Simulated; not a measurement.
# NaBr6YCs2, a composed functional: a self-consistent calculation at fixed positions

Program: an electronic-structure code (development build), plane waves with its own PAW datasets. The cell is strained, with displaced atoms. It was generated, and needn't be a real material.

## Input

Lengths are in Å, energies in eV and positions fractional. Keys for the starting density, mixing and convergence are left out.

```yaml
crystal:
  lattice:
    - [0.006137, 5.505646, 5.507708]
    - [5.532045, -0.016498, 5.530343]
    - [5.538641, 5.534876, -0.023093]
  atoms:
    - { symbol: Na, position: [0.532344, 0.519921, 0.496026] }
    - { symbol: Br, position: [0.723241, 0.284603, 0.221748] }
    - { symbol: Br, position: [0.242131, 0.75505, 0.261846] }
    - { symbol: Br, position: [0.27516, 0.759902, 0.75242] }
    - { symbol: Br, position: [0.7427, 0.295753, 0.729821] }
    - { symbol: Br, position: [0.243631, 0.199878, 0.801404] }
    - { symbol: Br, position: [0.7537, 0.785729, 0.200936] }
    - { symbol: "Y", position: [0.981552, 0.018614, 0.980016] }
    - { symbol: Cs, position: [0.219207, 0.24097, 0.221193] }
    - { symbol: Cs, position: [0.689434, 0.775509, 0.747871] }
kpoints:
  mp_grid: { grid: [3, 3, 3], shift: [0.0, 0.0, 0.5] }
magnetization:
  spin_polarized: false
scf:
  occupations: { method: fermi_dirac }
  lower_state_search: "off"
hamiltonian:
  pseudopotentials: { kind: paw }
  xc: { exchange: r2scan, correlation: pbesol }
basis:
  ecutwfc: 500
```

## Result

- Free energy: -33564.0129 eV per cell, -3356.4013 eV per atom (its zero depends on the PAW datasets)
- Energy extrapolated to zero smearing: -33564.0129 eV per cell
- Valence electrons: 80
- k-points at the start of the run: 14
- Spin: not polarised

Electrons near each atom are the smooth valence density's integral over a sphere (radii in Å: Na 1.40, Br 1.40, Y 1.40, Cs 1.40). The spheres may overlap, only waves up to 11 Å⁻¹ are summed, and the values aren't ionic charges.

| Atom | Electrons |
|---|---|
| Na 1 | 8.39 |
| Br 2 | 6.17 |
| Br 3 | 6.15 |
| Br 4 | 6.22 |
| Br 5 | 6.23 |
| Br 6 | 6.28 |
| Br 7 | 6.25 |
| Y 8 | 8.93 |
| Cs 9 | 6.69 |
| Cs 10 | 6.70 |

Long-wave Fourier components of the smooth valence density, as its integral over the cell times exp(-iG·r), in electrons:

| h k l | d, Å | Re | Im |
|---|---|---|---|
| 0 0 1 | 6.409 | 5.35 | 0.96 |
| 0 1 0 | 6.399 | 2.89 | 0.46 |
| 1 1 1 | 6.373 | 2.04 | 2.79 |
| 1 0 0 | 6.364 | -1.93 | 2.22 |
| 0 1 1 | 5.532 | 14.9 | -1.69 |
| 1 1 0 | 5.530 | 15.0 | -8.74 |
| 1 0 1 | 5.528 | 14.5 | -3.96 |
| 0 1 -1 | 3.926 | 15.6 | -4.74 |
| 1 1 2 | 3.915 | 12.9 | 3.98 |
| 1 0 -1 | 3.911 | 14.5 | 0.67 |
| 1 2 1 | 3.911 | 13.4 | -1.71 |
| 1 -1 0 | 3.906 | 13.8 | 0.68 |
| 2 1 1 | 3.894 | 11.1 | 2.73 |
| 1 0 2 | 3.344 | 5.91 | 3.45 |

This state isn't known to be the ground state.
